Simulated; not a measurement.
# ZrI4, HSE06: a self-consistent calculation at fixed positions

Program: an electronic-structure code (development build), plane waves with its own PAW datasets. The system is an isolated atom, molecule or cluster in a periodic box.

## Input

Lengths are in Å, energies in eV and positions fractional. Keys for the starting density, mixing and convergence are left out.

```yaml
crystal:
  lattice:
    - [13.262051, 0.0, 0.0]
    - [0.0, 13.262051, 0.0]
    - [0.0, 0.0, 13.262051]
  atoms:
    - { symbol: Zr, position: [0.5, 0.5, 0.5] }
    - { symbol: I, position: [0.63155499, 0.63155499, 0.63155499] }
    - { symbol: I, position: [0.63155499, 0.36844501, 0.36844501] }
    - { symbol: I, position: [0.36844501, 0.63155499, 0.36844501] }
    - { symbol: I, position: [0.36844501, 0.36844501, 0.63155499] }
kpoints:
  mp_grid: { grid: [1, 1, 1], shift: [0, 0, 0] }
magnetization:
  spin_polarized: false
scf:
  occupations: { method: gaussian, width: 0.121 }
hamiltonian:
  pseudopotentials: { kind: paw }
  xc: hse06
basis:
  ecutwfc: 420
```

## Result

- Free energy: -34259.1649 eV per cell, -6851.8330 eV per atom (its zero depends on the PAW datasets)
- Valence electrons: 80
- k-points at the start of the run: 1
- Spin: not polarised

Electrons near each atom are the smooth valence density's integral over a sphere (radii in Å: Zr 1.40, I 1.40). The spheres may overlap, only waves up to 11 Å⁻¹ are summed, and the values aren't ionic charges.

| Atom | Electrons |
|---|---|
| Zr 1 | 9.45 |
| I 2 | 15.03 |
| I 3 | 15.03 |
| I 4 | 15.03 |
| I 5 | 15.03 |

Long-wave Fourier components of the smooth valence density, as its integral over the cell times exp(-iG·r), in electrons:

| h k l | d, Å | Re | Im |
|---|---|---|---|
| 0 0 1 | 13.262 | -55.9 | 0.00 |
| 0 1 0 | 13.262 | -55.9 | 0.00 |
| 1 0 0 | 13.262 | -55.9 | 0.00 |
| 0 1 1 | 9.378 | 40.0 | 0.00 |
| 0 1 -1 | 9.378 | 40.0 | 0.00 |
| 1 0 1 | 9.378 | 40.0 | 0.00 |
| 1 0 -1 | 9.378 | 40.0 | 0.00 |
| 1 1 0 | 9.378 | 40.0 | 0.00 |
| 1 -1 0 | 9.378 | 40.0 | 0.00 |
| 1 1 1 | 7.657 | -29.4 | -24.6 |
| 1 1 -1 | 7.657 | -29.4 | 24.6 |
| 1 -1 1 | 7.657 | -29.4 | 24.6 |
| 1 -1 -1 | 7.657 | -29.4 | -24.6 |
| 0 0 2 | 6.631 | 4.87 | 0.00 |

This state isn't known to be the ground state.
